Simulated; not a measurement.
# CaPt, PBE: a self-consistent calculation at fixed positions

Program: an electronic-structure code (development build), plane waves with its own PAW datasets. The cell is a known structure type with other elements put in, then strained and with its atoms displaced. It was generated, and needn't be a real material.

## Input

Lengths are in Å, energies in eV and positions fractional. Keys for the starting density, mixing and convergence are left out.

```yaml
crystal:
  lattice:
    - [3.56128, 0.009492, -0.0001]
    - [0.009492, 3.572164, 0.062751]
    - [-0.0001, 0.062751, 3.495011]
  atoms:
    - { symbol: Ca, position: [0.999287, 0.017235, 0.960728] }
    - { symbol: Pt, position: [0.551374, 0.538254, 0.525328] }
kpoints:
  mp_grid: { grid: [5, 5, 5], shift: [0.5, 0.0, 0.5] }
magnetization:
  spin_polarized: false
scf:
  occupations: { method: fermi_dirac }
  lower_state_search: "off"
hamiltonian:
  pseudopotentials: { kind: paw }
  xc: pbe
basis:
  ecutwfc: 420
```

## Result

- Free energy: -14341.3839 eV per cell, -7170.6919 eV per atom (its zero depends on the PAW datasets)
- Energy extrapolated to zero smearing: -14341.3682 eV per cell
- Valence electrons: 28
- k-points at the start of the run: 63
- Spin: not polarised

Electrons near each atom are the smooth valence density's integral over a sphere (radii in Å: Ca 1.40, Pt 1.40). The spheres may overlap, only waves up to 11 Å⁻¹ are summed, and the values aren't ionic charges.

| Atom | Electrons |
|---|---|
| Ca 1 | 8.57 |
| Pt 2 | 16.89 |

Long-wave Fourier components of the smooth valence density, as its integral over the cell times exp(-iG·r), in electrons:

| h k l | d, Å | Re | Im |
|---|---|---|---|
| 0 1 0 | 3.570 | -5.84 | 2.31 |
| 1 0 0 | 3.561 | -5.49 | 4.05 |
| 0 0 1 | 3.493 | -6.09 | 3.55 |
| 0 1 1 | 2.542 | 13.2 | -2.89 |
| 1 1 0 | 2.528 | 12.4 | -5.33 |
| 1 -1 0 | 2.515 | 13.7 | -0.21 |
| 1 0 -1 | 2.494 | 13.4 | -2.59 |
| 1 0 1 | 2.494 | 12.4 | -2.97 |
| 0 1 -1 | 2.454 | 13.0 | -2.31 |
| 1 1 1 | 2.073 | -1.29 | 4.99 |
| 1 -1 -1 | 2.066 | -2.94 | -1.02 |
| 1 1 -1 | 2.024 | -2.51 | 1.28 |
| 1 -1 1 | 2.017 | -2.82 | 2.82 |
| 0 2 0 | 1.785 | 7.43 | -3.01 |

This state isn't known to be the ground state.
